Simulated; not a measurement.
# Ca4Si4S4, a composed functional: a self-consistent calculation at fixed positions

Program: an electronic-structure code (development build), plane waves with its own PAW datasets. The cell is a known structure type with other elements put in, at an estimated volume. It was generated, and needn't be a real material.

## Input

Lengths are in Å, energies in eV and positions fractional. Keys for the starting density, mixing and convergence are left out.

```yaml
crystal:
  lattice:
    - [7.324839, 0.0, 0.0]
    - [0.0, 4.515829, 0.0]
    - [0.0, 0.0, 7.743897]
  atoms:
    - { symbol: Ca, position: [0.0088, 0.25, 0.6911] }
    - { symbol: Ca, position: [0.4912, 0.75, 0.1911] }
    - { symbol: Ca, position: [0.5088, 0.25, 0.8089] }
    - { symbol: Ca, position: [0.9912, 0.75, 0.3089] }
    - { symbol: Si, position: [0.1704, 0.25, 0.0788] }
    - { symbol: Si, position: [0.3296, 0.75, 0.5788] }
    - { symbol: Si, position: [0.6704, 0.25, 0.4212] }
    - { symbol: Si, position: [0.8296, 0.75, 0.9212] }
    - { symbol: S, position: [0.2983, 0.25, 0.4014] }
    - { symbol: S, position: [0.2017, 0.75, 0.9014] }
    - { symbol: S, position: [0.7983, 0.25, 0.0986] }
    - { symbol: S, position: [0.7017, 0.75, 0.5986] }
kpoints:
  mp_grid: { grid: [3, 4, 3], shift: [0.5, 0.0, 0.0] }
magnetization:
  spin_polarized: false
scf:
  occupations: { method: gaussian, width: 0.0231 }
  lower_state_search: "off"
hamiltonian:
  pseudopotentials: { kind: paw }
  xc: { exchange: { rpbe: 0.76, pbe: 0.24 }, correlation: lyp }
basis:
  ecutwfc: 420
```

## Result

- Free energy: -13465.3743 eV per cell, -1122.1145 eV per atom (its zero depends on the PAW datasets)
- Energy extrapolated to zero smearing: -13465.3734 eV per cell
- Valence electrons: 80
- k-points at the start of the run: 12
- Spin: not polarised

Electrons near each atom are the smooth valence density's integral over a sphere (radii in Å: Ca 1.40, Si 1.40, S 1.32). The spheres may overlap, only waves up to 11 Å⁻¹ are summed, and the values aren't ionic charges.

| Atom | Electrons |
|---|---|
| Ca 1 | 8.45 |
| Ca 2 | 8.45 |
| Ca 3 | 8.45 |
| Ca 4 | 8.45 |
| Si 5 | 3.07 |
| Si 6 | 3.07 |
| Si 7 | 3.07 |
| Si 8 | 3.07 |
| S 9 | 5.27 |
| S 10 | 5.27 |
| S 11 | 5.27 |
| S 12 | 5.27 |

Long-wave Fourier components of the smooth valence density, as its integral over the cell times exp(-iG·r), in electrons:

| h k l | d, Å | Re | Im |
|---|---|---|---|
| 1 0 1 | 5.321 | -2.51 | 0.00 |
| 1 0 -1 | 5.321 | -2.51 | 0.00 |
| 0 1 1 | 3.901 | 12.9 | 0.00 |
| 0 1 -1 | 3.901 | -12.9 | 0.00 |
| 0 0 2 | 3.872 | -10.9 | 0.00 |
| 2 0 0 | 3.662 | 10.7 | 0.00 |
| 1 1 1 | 3.443 | 5.77 | 0.00 |
| 1 1 -1 | 3.443 | 5.77 | 0.00 |
| 1 -1 1 | 3.443 | -5.77 | 0.00 |
| 1 -1 -1 | 3.443 | -5.77 | 0.00 |
| 1 0 2 | 3.423 | 6.25 | 0.00 |
| 1 0 -2 | 3.423 | -6.25 | 0.00 |
| 2 0 1 | 3.311 | 4.35 | 0.00 |
| 2 0 -1 | 3.311 | -4.35 | 0.00 |

This state isn't known to be the ground state.
